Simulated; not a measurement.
# As4Th2, a composed functional: a self-consistent calculation at fixed positions

Program: an electronic-structure code (development build), plane waves with its own PAW datasets. The cell is strained, with displaced atoms. It was generated, and needn't be a real material.

## Input

Lengths are in Å, energies in eV and positions fractional. Keys for the starting density, mixing and convergence are left out.

```yaml
crystal:
  lattice:
    - [4.079638, -0.026214, 0.023239]
    - [-0.026214, 3.945386, -0.039733]
    - [0.048769, -0.083386, 8.498458]
  atoms:
    - { symbol: As, position: [0.004511, 0.007088, 0.993063] }
    - { symbol: As, position: [0.492859, 0.491102, 0.007734] }
    - { symbol: As, position: [0.484266, 0.007719, 0.637636] }
    - { symbol: As, position: [0.019992, 0.495693, 0.357083] }
    - { symbol: Th, position: [0.508283, 0.003385, 0.284334] }
    - { symbol: Th, position: [0.987463, 0.498964, 0.721518] }
kpoints:
  mp_grid: { grid: [5, 5, 2], shift: [0.0, 0.5, 0.5] }
magnetization:
  spin_polarized: false
scf:
  occupations: { method: gaussian, width: 0.0568 }
  lower_state_search: "off"
hamiltonian:
  pseudopotentials: { kind: paw }
  xc: { exchange: { pbe: 0.79, b88: 0.21 }, correlation: pbesol }
basis:
  ecutwfc: 420
```

## Result

- Free energy: -45988.5382 eV per cell, -7664.7564 eV per atom (its zero depends on the PAW datasets)
- Energy extrapolated to zero smearing: -45988.5360 eV per cell
- Valence electrons: 84
- k-points at the start of the run: 25
- Spin: not polarised

Electrons near each atom are the smooth valence density's integral over a sphere (radii in Å: As 1.40, Th 1.40). The spheres may overlap, only waves up to 11 Å⁻¹ are summed, and the values aren't ionic charges.

| Atom | Electrons |
|---|---|
| As 1 | 14.05 |
| As 2 | 14.05 |
| As 3 | 14.34 |
| As 4 | 14.34 |
| Th 5 | 8.63 |
| Th 6 | 8.62 |

Long-wave Fourier components of the smooth valence density, as its integral over the cell times exp(-iG·r), in electrons:

| h k l | d, Å | Re | Im |
|---|---|---|---|
| 0 0 1 | 8.497 | 6.17 | -0.30 |
| 0 0 2 | 4.248 | 7.18 | 0.18 |
| 1 0 0 | 4.079 | -0.04 | -2.73 |
| 0 1 0 | 3.945 | 0.00 | -2.24 |
| 1 0 1 | 3.694 | 0.10 | -5.13 |
| 1 0 -1 | 3.661 | 0.94 | 6.54 |
| 0 1 -1 | 3.605 | -0.56 | -8.64 |
| 0 1 1 | 3.551 | -0.37 | 7.68 |
| 1 0 2 | 2.959 | -0.47 | 17.9 |
| 1 0 -2 | 2.926 | -0.97 | -19.2 |
| 0 1 -2 | 2.920 | 0.97 | 14.2 |
| 0 1 2 | 2.863 | 0.54 | -15.5 |
| 1 -1 0 | 2.854 | -6.67 | -0.04 |
| 0 0 3 | 2.832 | 39.8 | 0.51 |

This state isn't known to be the ground state.
